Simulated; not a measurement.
# O4K2F2S2, PBE: a self-consistent calculation at fixed positions

Program: an electronic-structure code (development build), plane waves with its own PAW datasets. The cell is strained, with displaced atoms. It was generated, and needn't be a real material.

## Input

Lengths are in Å, energies in eV and positions fractional. Keys for the starting density, mixing and convergence are left out.

```yaml
crystal:
  lattice:
    - [7.080885, -0.006946, -0.015167]
    - [-0.00565, 5.647269, 0.004426]
    - [-1.452399, 0.004883, 4.459918]
  atoms:
    - { symbol: O, position: [0.700534, 0.052885, 0.350208] }
    - { symbol: O, position: [0.301597, 0.534077, 0.669323] }
    - { symbol: O, position: [0.297351, 0.962613, 0.678151] }
    - { symbol: O, position: [0.691295, 0.472353, 0.33194] }
    - { symbol: K, position: [0.285449, 0.266756, 0.150446] }
    - { symbol: K, position: [0.700355, 0.754072, 0.843306] }
    - { symbol: F, position: [0.873528, 0.240316, 0.760168] }
    - { symbol: F, position: [0.125652, 0.75534, 0.25897] }
    - { symbol: S, position: [0.825085, 0.23342, 0.40725] }
    - { symbol: S, position: [0.158781, 0.731819, 0.54759] }
kpoints:
  mp_grid: { grid: [3, 3, 4], shift: [0.5, 0.5, 0.5] }
magnetization:
  spin_polarized: false
scf:
  occupations: { method: fermi_dirac }
  lower_state_search: "off"
hamiltonian:
  pseudopotentials: { kind: paw }
  xc: pbe
basis:
  ecutwfc: 420
```

## Result

- Free energy: -8763.5574 eV per cell, -876.3557 eV per atom (its zero depends on the PAW datasets)
- Energy extrapolated to zero smearing: -8763.5574 eV per cell
- Valence electrons: 68
- k-points at the start of the run: 18
- Spin: not polarised

Electrons near each atom are the smooth valence density's integral over a sphere (radii in Å: O 0.95, K 1.40, F 0.96, S 1.32). The spheres may overlap, only waves up to 11 Å⁻¹ are summed, and the values aren't ionic charges.

| Atom | Electrons |
|---|---|
| O 1 | 6.17 |
| O 2 | 5.89 |
| O 3 | 5.73 |
| O 4 | 5.73 |
| K 5 | 7.82 |
| K 6 | 7.81 |
| F 7 | 6.84 |
| F 8 | 7.13 |
| S 9 | 8.78 |
| S 10 | 9.61 |

Long-wave Fourier components of the smooth valence density, as its integral over the cell times exp(-iG·r), in electrons:

| h k l | d, Å | Re | Im |
|---|---|---|---|
| 1 0 0 | 6.728 | 2.68 | -0.03 |
| 0 1 0 | 5.647 | -0.32 | -0.35 |
| 0 0 1 | 4.457 | -10.1 | -0.09 |
| 1 0 -1 | 4.400 | -3.29 | 0.40 |
| 1 -1 0 | 4.329 | -6.24 | 1.54 |
| 1 1 0 | 4.322 | 8.13 | 1.20 |
| 0 1 1 | 3.501 | -4.80 | 0.20 |
| 0 1 -1 | 3.496 | 4.24 | -2.01 |
| 1 -1 -1 | 3.475 | 23.4 | 0.48 |
| 1 1 -1 | 3.467 | -23.0 | -0.76 |
| 2 0 0 | 3.364 | -27.5 | -1.46 |
| 1 0 1 | 3.275 | -0.10 | -0.76 |
| 2 0 -1 | 3.209 | 18.6 | 1.34 |
| 2 -1 0 | 2.892 | -16.8 | -0.47 |

This state isn't known to be the ground state.
